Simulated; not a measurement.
# SnNa3P, a composed functional: a self-consistent calculation at fixed positions

Program: an electronic-structure code (development build), plane waves with its own PAW datasets. The cell is a known structure type with other elements put in, at an estimated volume. It was generated, and needn't be a real material.

## Input

Lengths are in Å, energies in eV and positions fractional. Keys for the starting density, mixing and convergence are left out.

```yaml
crystal:
  lattice:
    - [4.573586, 0.0, 0.0]
    - [0.0, 4.573586, 0.0]
    - [0.0, 0.0, 4.573586]
  atoms:
    - { symbol: Sn, position: [0.0, 0.0, 0.0] }
    - { symbol: Na, position: [0.0, 0.5, 0.5] }
    - { symbol: Na, position: [0.5, 0.0, 0.5] }
    - { symbol: Na, position: [0.5, 0.5, 0.0] }
    - { symbol: P, position: [0.5, 0.5, 0.5] }
kpoints:
  mp_grid: { grid: [2, 2, 2], shift: [0, 0, 0] }
magnetization:
  spin_polarized: false
scf:
  occupations: { method: gaussian, width: 0.0165 }
hamiltonian:
  pseudopotentials: { kind: paw }
  xc: { exchange: pbesol, correlation: pbesol, exx: { coeff: 0.106 } }
basis:
  ecutwfc: 420
```

## Result

The hybrid ran on the mesh above. Its free energy and density were then corrected to a 4×4×4 mesh, by adding the change that a PBEsol run showed between the two meshes.

- Free energy: -11130.7264 eV per cell, -2226.1453 eV per atom (its zero depends on the PAW datasets)
- Valence electrons: 46
- k-points at the start of the run: 4
- Spin: not polarised

Electrons near each atom are the smooth valence density's integral over a sphere (radii in Å: Sn 1.40, Na 1.40, P 1.39). The spheres may overlap, only waves up to 11 Å⁻¹ are summed, and the values aren't ionic charges.

| Atom | Electrons |
|---|---|
| Sn 1 | 12.10 |
| Na 2 | 8.83 |
| Na 3 | 8.83 |
| Na 4 | 8.83 |
| P 5 | 4.71 |

Long-wave Fourier components of the smooth valence density, as its integral over the cell times exp(-iG·r), in electrons:

| h k l | d, Å | Re | Im |
|---|---|---|---|
| 0 0 1 | 4.574 | -0.40 | 0.00 |
| 0 1 0 | 4.574 | -0.40 | 0.00 |
| 1 0 0 | 4.574 | -0.40 | 0.00 |
| 0 1 1 | 3.234 | 3.94 | 0.00 |
| 0 1 -1 | 3.234 | 3.94 | 0.00 |
| 1 0 1 | 3.234 | 3.94 | 0.00 |
| 1 0 -1 | 3.234 | 3.94 | 0.00 |
| 1 1 0 | 3.234 | 3.94 | 0.00 |
| 1 -1 0 | 3.234 | 3.94 | 0.00 |
| 1 1 1 | 2.641 | 24.7 | 0.00 |
| 1 1 -1 | 2.641 | 24.7 | 0.00 |
| 1 -1 1 | 2.641 | 24.7 | 0.00 |
| 1 -1 -1 | 2.641 | 24.7 | 0.00 |
| 0 0 2 | 2.287 | 24.3 | 0.00 |

This state isn't known to be the ground state.
